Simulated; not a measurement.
# NdCuGa3, PBE: a self-consistent calculation at fixed positions

Program: an electronic-structure code (development build), plane waves with its own PAW datasets. The cell is a known structure type with other elements put in, at an estimated volume. It was generated, and needn't be a real material.

## Input

Lengths are in Å, energies in eV and positions fractional. Keys for the starting density, mixing and convergence are left out.

```yaml
crystal:
  lattice:
    - [0.0, 4.26808987, 0.0]
    - [4.26808987, 0.0, 0.0]
    - [2.13404493, 2.13404493, -5.2424167]
  atoms:
    - { symbol: Nd, position: [0.1365, 0.1365, 0.727], spin: 3.0 }
    - { symbol: Cu, position: [0.5221, 0.5221, 0.9558], spin: -1.0 }
    - { symbol: Ga, position: [0.8858, 0.3858, 0.2284] }
    - { symbol: Ga, position: [0.3858, 0.8858, 0.2284] }
    - { symbol: Ga, position: [0.7504, 0.7504, 0.4992] }
kpoints:
  mp_grid: { grid: [5, 5, 4], shift: [0.0, 0.0, 0.0] }
magnetization:
  spin_polarized: true
scf:
  occupations: { method: tetrahedron }
hamiltonian:
  pseudopotentials: { kind: paw }
  xc: pbe
basis:
  ecutwfc: 420
```

## Result

- Free energy: -25307.5671 eV per cell, -5061.5134 eV per atom (its zero depends on the PAW datasets)
- Valence electrons: 72
- k-points at the start of the run: 33
- Spin: collinear
- Total spin moment of the cell: about 3.3 μB

Electrons near each atom are the smooth valence density's integral over a sphere (radii in Å: Nd 1.40, Cu 1.40, Ga 1.40). The spheres may overlap, only waves up to 11 Å⁻¹ are summed, and the values aren't ionic charges. The spin moments are the program's own, from other spheres that don't overlap.

| Atom | Electrons | Spin moment, μB |
|---|---|---|
| Nd 1 | 11.48 | 3.25 |
| Cu 2 | 18.71 | 0.00 |
| Ga 3 | 12.13 | 0.00 |
| Ga 4 | 12.13 | 0.00 |
| Ga 5 | 12.34 | -0.01 |

Long-wave Fourier components of the smooth valence density, as the integral over the cell of the density times exp(-iG·r), in electrons:

| h k l | d, Å | Re | Im |
|---|---|---|---|
| 0 0 1 | 5.242 | 6.84 | -7.28 |
| 0 1 1 | 3.953 | -10.3 | -6.03 |
| 1 0 1 | 3.953 | -10.3 | -6.03 |
| 0 1 0 | 3.953 | -10.3 | 6.03 |
| 1 0 0 | 3.953 | -10.3 | 6.03 |
| 1 1 1 | 3.018 | 12.0 | 0.00 |
| 1 -1 0 | 3.018 | 12.0 | 0.00 |
| 0 1 2 | 2.704 | -17.5 | 6.03 |
| 0 1 -1 | 2.704 | -17.5 | -6.03 |
| 1 0 2 | 2.704 | -17.5 | 6.03 |
| 1 0 -1 | 2.704 | -17.5 | -6.03 |
| 0 0 2 | 2.621 | -1.36 | 1.23 |
| 1 1 0 | 2.615 | 1.61 | -25.6 |
| 1 1 2 | 2.615 | 1.61 | 25.6 |

This state isn't known to be the ground state. An open f shell has many self-consistent states, and a run often ends in a higher one.
